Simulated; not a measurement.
# Cl2Na2O4H8, PBE: a self-consistent calculation at fixed positions

Program: an electronic-structure code (development build), plane waves with its own PAW datasets. The cell is a known structure type with other elements put in, then strained and with its atoms displaced. It was generated, and needn't be a real material.

## Input

Lengths are in Å, energies in eV and positions fractional. Keys for the starting density, mixing and convergence are left out.

```yaml
crystal:
  lattice:
    - [5.763556, 0.026583, -0.006329]
    - [-2.840385, 6.271696, 0.012316]
    - [-1.025227, -3.00844, 6.171472]
  atoms:
    - { symbol: Cl, position: [0.132091, 0.874541, 0.224844] }
    - { symbol: Cl, position: [0.866925, 0.118941, 0.770533] }
    - { symbol: Na, position: [0.829403, 0.642004, 0.487627] }
    - { symbol: Na, position: [0.183165, 0.360147, 0.510658] }
    - { symbol: O, position: [0.39688, 0.519492, 0.284316] }
    - { symbol: O, position: [0.606625, 0.491515, 0.707406] }
    - { symbol: O, position: [0.213436, 0.715597, 0.710364] }
    - { symbol: O, position: [0.796309, 0.282108, 0.287282] }
    - { symbol: H, position: [0.390618, 0.858755, 0.747069] }
    - { symbol: H, position: [0.616174, 0.141457, 0.264982] }
    - { symbol: H, position: [0.209513, 0.747868, 0.840178] }
    - { symbol: H, position: [0.788236, 0.245837, 0.143294] }
    - { symbol: H, position: [0.263981, 0.368608, 0.154274] }
    - { symbol: H, position: [0.717464, 0.614869, 0.852239] }
    - { symbol: H, position: [0.346653, 0.635786, 0.271064] }
    - { symbol: H, position: [0.662959, 0.374154, 0.717983] }
kpoints:
  mp_grid: { grid: [4, 3, 3], shift: [0.5, 0.0, 0.0] }
magnetization:
  spin_polarized: false
scf:
  occupations: { method: fermi_dirac }
  lower_state_search: "off"
hamiltonian:
  pseudopotentials: { kind: paw }
  xc: pbe
basis:
  ecutwfc: 420
```

## Result

- Free energy: -7536.8385 eV per cell, -471.0524 eV per atom (its zero depends on the PAW datasets)
- Energy extrapolated to zero smearing: -7536.8385 eV per cell
- Valence electrons: 64
- k-points at the start of the run: 18
- Spin: not polarised

Electrons near each atom are the smooth valence density's integral over a sphere (radii in Å: Cl 1.28, Na 1.40, O 0.95, H 0.66). The spheres may overlap, only waves up to 11 Å⁻¹ are summed, and the values aren't ionic charges.

| Atom | Electrons |
|---|---|
| Cl 1 | 6.17 |
| Cl 2 | 6.17 |
| Na 3 | 8.39 |
| Na 4 | 8.41 |
| O 5 | 5.97 |
| O 6 | 5.98 |
| O 7 | 6.09 |
| O 8 | 5.99 |
| H 9 | 0.95 |
| H 10 | 0.88 |
| H 11 | 1.39 |
| H 12 | 1.14 |
| H 13 | 0.96 |
| H 14 | 1.05 |
| H 15 | 1.01 |
| H 16 | 0.95 |

Long-wave Fourier components of the smooth valence density, as its integral over the cell times exp(-iG·r), in electrons:

| h k l | d, Å | Re | Im |
|---|---|---|---|
| 0 0 1 | 6.175 | -18.5 | -0.13 |
| 0 1 0 | 5.655 | -16.3 | 0.61 |
| 0 1 -1 | 5.546 | 16.8 | -0.20 |
| 1 -1 0 | 5.210 | 1.25 | 0.47 |
| 1 0 0 | 4.962 | 6.90 | -0.22 |
| 1 0 -1 | 4.707 | -0.58 | 0.37 |
| 1 -1 1 | 4.090 | -6.99 | 0.39 |
| 1 -1 -1 | 3.882 | -4.06 | -0.07 |
| 0 1 1 | 3.482 | 8.81 | -0.01 |
| 0 1 -2 | 3.406 | -6.22 | -0.72 |
| 1 1 -1 | 3.401 | 9.08 | -0.39 |
| 1 0 1 | 3.360 | -5.82 | -0.19 |
| 1 -2 1 | 3.269 | -10.6 | -0.20 |
| 1 -2 0 | 3.234 | -24.7 | 0.23 |

This state isn't known to be the ground state.
